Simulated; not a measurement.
# YN, r2SCAN: a self-consistent calculation at fixed positions

Program: an electronic-structure code (development build), plane waves with its own PAW datasets. The cell is a known structure type with other elements put in, then strained and with its atoms displaced. It was generated, and needn't be a real material.

## Input

Lengths are in Å, energies in eV and positions fractional. Keys for the starting density, mixing and convergence are left out.

```yaml
crystal:
  lattice:
    - [0.079432, 2.461776, 2.451913]
    - [2.543773, 0.041664, 2.489681]
    - [2.61877, 2.574541, -0.033333]
  atoms:
    - { symbol: "Y", position: [0.999815, 0.003063, 0.003949] }
    - { symbol: "N", position: [0.475244, 0.507969, 0.498408] }
kpoints:
  mp_grid: { grid: [6, 6, 6], shift: [0.0, 0.0, 0.0] }
magnetization:
  spin_polarized: false
scf:
  occupations: { method: gaussian, width: 0.026 }
  lower_state_search: "off"
hamiltonian:
  pseudopotentials: { kind: paw }
  xc: r2scan
basis:
  ecutwfc: 500
```

## Result

- Free energy: -4248.3318 eV per cell, -2124.1659 eV per atom (its zero depends on the PAW datasets)
- Energy extrapolated to zero smearing: -4248.3318 eV per cell
- Valence electrons: 16
- k-points at the start of the run: 112
- Spin: not polarised

Electrons near each atom are the smooth valence density's integral over a sphere (radii in Å: Y 1.40, N 1.02). The spheres may overlap, only waves up to 11 Å⁻¹ are summed, and the values aren't ionic charges.

| Atom | Electrons |
|---|---|
| Y 1 | 8.89 |
| N 2 | 4.81 |

Long-wave Fourier components of the smooth valence density, as its integral over the cell times exp(-iG·r), in electrons:

| h k l | d, Å | Re | Im |
|---|---|---|---|
| 0 0 1 | 2.981 | 1.67 | -0.17 |
| 1 1 1 | 2.928 | 1.65 | -0.63 |
| 0 1 0 | 2.866 | 1.60 | 0.08 |
| 1 0 0 | 2.808 | 1.59 | -0.52 |
| 0 1 1 | 2.538 | 7.29 | -0.31 |
| 1 0 1 | 2.493 | 7.06 | 0.40 |
| 1 1 0 | 2.487 | 7.06 | 0.24 |
| 1 1 2 | 1.836 | 3.98 | 0.05 |
| 0 1 -1 | 1.786 | 3.73 | -0.08 |
| 1 2 1 | 1.779 | 3.69 | -0.03 |
| 1 0 -1 | 1.774 | 3.65 | 0.28 |
| 2 1 1 | 1.736 | 3.41 | 0.31 |
| 1 -1 0 | 1.726 | 3.39 | 0.34 |
| 0 1 2 | 1.554 | 0.40 | -0.07 |

This state isn't known to be the ground state.
